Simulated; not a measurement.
# Rh6Pr2ZnAgF3, PBE: a self-consistent calculation at fixed positions

Program: an electronic-structure code (development build), plane waves with its own PAW datasets. The cell is a stack of two films. It was generated, and needn't be a real material.

## Input

Lengths are in Å, energies in eV and positions fractional. Keys for the starting density, mixing and convergence are left out.

```yaml
crystal:
  lattice:
    - [4.188824, -0.042847, -0.171049]
    - [0.042847, -4.111024, -0.130254]
    - [-0.5737, 0.436872, 13.638068]
  atoms:
    - { symbol: Rh, position: [0.525537, 0.083899, 0.083402] }
    - { symbol: Rh, position: [0.543365, 0.101417, 0.408568] }
    - { symbol: Rh, position: [0.050764, 0.079609, 0.24889] }
    - { symbol: Rh, position: [0.011141, 0.090722, 0.567677] }
    - { symbol: Rh, position: [0.047781, 0.583728, 0.072848] }
    - { symbol: Rh, position: [0.037222, 0.637274, 0.421231] }
    - { symbol: Pr, position: [0.538531, 0.592458, 0.245223] }
    - { symbol: Pr, position: [0.520268, 0.608717, 0.57575] }
    - { symbol: Zn, position: [0.033043, 0.879199, 0.895172] }
    - { symbol: Ag, position: [0.481511, 0.408126, 0.767705] }
    - { symbol: F, position: [0.480642, 0.886467, 0.90571] }
    - { symbol: F, position: [0.978515, 0.925535, 0.766118] }
    - { symbol: F, position: [0.991653, 0.391217, 0.891626] }
kpoints:
  mp_grid: { grid: [4, 5, 2], shift: [0.5, 0.5, 0.0] }
magnetization:
  spin_polarized: false
scf:
  occupations: { method: fermi_dirac }
  lower_state_search: "off"
hamiltonian:
  pseudopotentials: { kind: paw }
  xc: pbe
basis:
  ecutwfc: 420
```

## Result

- Free energy: -65619.4531 eV per cell, -5047.6502 eV per atom (its zero depends on the PAW datasets)
- Energy extrapolated to zero smearing: -65619.0174 eV per cell
- Valence electrons: 180
- k-points at the start of the run: 20
- Spin: not polarised

Electrons near each atom are the smooth valence density's integral over a sphere (radii in Å: Rh 1.40, Pr 1.40, Zn 1.40, Ag 1.40, F 0.96). The spheres may overlap, only waves up to 11 Å⁻¹ are summed, and the values aren't ionic charges.

| Atom | Electrons |
|---|---|
| Rh 1 | 15.89 |
| Rh 2 | 16.06 |
| Rh 3 | 16.04 |
| Rh 4 | 16.12 |
| Rh 5 | 15.89 |
| Rh 6 | 16.08 |
| Pr 7 | 10.50 |
| Pr 8 | 10.52 |
| Zn 9 | 12.00 |
| Ag 10 | 17.79 |
| F 11 | 6.69 |
| F 12 | 6.71 |
| F 13 | 6.68 |

Long-wave Fourier components of the smooth valence density, as its integral over the cell times exp(-iG·r), in electrons:

| h k l | d, Å | Re | Im |
|---|---|---|---|
| 0 0 1 | 13.583 | -1.74 | -8.25 |
| 0 0 2 | 6.792 | 5.29 | 8.74 |
| 0 0 3 | 4.528 | -18.0 | -10.3 |
| 1 0 0 | 4.178 | 10.2 | -6.81 |
| 0 1 0 | 4.104 | 11.5 | -0.51 |
| 1 0 -1 | 4.088 | 0.61 | -0.33 |
| 0 1 -1 | 3.999 | -1.93 | 13.6 |
| 1 0 1 | 3.904 | 0.20 | -7.53 |
| 0 1 1 | 3.863 | -1.32 | -3.36 |
| 1 0 -2 | 3.696 | 10.7 | -3.51 |
| 0 1 -2 | 3.614 | 13.7 | 7.25 |
| 1 0 2 | 3.435 | 11.4 | 4.89 |
| 0 1 2 | 3.420 | -1.86 | 12.8 |
| 0 0 4 | 3.396 | -6.30 | -16.1 |

This state isn't known to be the ground state.
